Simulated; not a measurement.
# CdSiZn3, PBE: a self-consistent calculation at fixed positions

Program: an electronic-structure code (development build), plane waves with its own PAW datasets. The cell is a known structure type with other elements put in, then strained and with its atoms displaced. It was generated, and needn't be a real material.

## Input

Lengths are in Å, energies in eV and positions fractional. Keys for the starting density, mixing and convergence are left out.

```yaml
crystal:
  lattice:
    - [2.913179, 5.041233, 0.002089]
    - [-2.905467, 5.03678, -0.00273]
    - [0.004859, -0.000373, 5.870122]
  atoms:
    - { symbol: Cd, position: [0.339225, 0.316787, 0.506064] }
    - { symbol: Si, position: [0.990269, 0.010072, 0.342464] }
    - { symbol: Zn, position: [0.993756, 0.658769, 0.241013] }
    - { symbol: Zn, position: [0.339718, 0.009046, 0.223987] }
    - { symbol: Zn, position: [0.661065, 0.337296, 0.239704] }
kpoints:
  mp_grid: { grid: [4, 4, 3], shift: [0.5, 0.0, 0.5] }
magnetization:
  spin_polarized: false
scf:
  occupations: { method: fermi_dirac, width: 0.0156 }
  lower_state_search: "off"
hamiltonian:
  pseudopotentials: { kind: paw }
  xc: pbe
basis:
  ecutwfc: 420
```

## Result

- Free energy: -18841.6162 eV per cell, -3768.3232 eV per atom (its zero depends on the PAW datasets)
- Energy extrapolated to zero smearing: -18841.6143 eV per cell
- Valence electrons: 60
- k-points at the start of the run: 24
- Spin: not polarised

Electrons near each atom are the smooth valence density's integral over a sphere (radii in Å: Cd 1.40, Si 1.40, Zn 1.40). The spheres may overlap, only waves up to 11 Å⁻¹ are summed, and the values aren't ionic charges.

| Atom | Electrons |
|---|---|
| Cd 1 | 18.81 |
| Si 2 | 3.84 |
| Zn 3 | 11.28 |
| Zn 4 | 11.28 |
| Zn 5 | 11.39 |

Long-wave Fourier components of the smooth valence density, as its integral over the cell times exp(-iG·r), in electrons:

| h k l | d, Å | Re | Im |
|---|---|---|---|
| 0 0 1 | 5.870 | -16.3 | -33.7 |
| 1 0 0 | 5.042 | -7.05 | -13.8 |
| 1 1 0 | 5.039 | -8.46 | 14.3 |
| 0 1 0 | 5.036 | -4.96 | -16.5 |
| 1 0 1 | 3.828 | 7.62 | 10.9 |
| 0 1 -1 | 3.825 | 6.50 | 15.0 |
| 1 1 -1 | 3.824 | 7.21 | -13.1 |
| 1 1 1 | 3.823 | 6.80 | -14.0 |
| 1 0 -1 | 3.822 | 5.61 | 13.5 |
| 0 1 1 | 3.819 | 5.95 | 12.9 |
| 0 0 2 | 2.935 | -11.7 | -4.54 |
| 2 1 0 | 2.911 | 1.62 | 21.6 |
| 1 -1 0 | 2.909 | 2.12 | -23.3 |
| 1 2 0 | 2.907 | 1.49 | -18.9 |

This state isn't known to be the ground state.
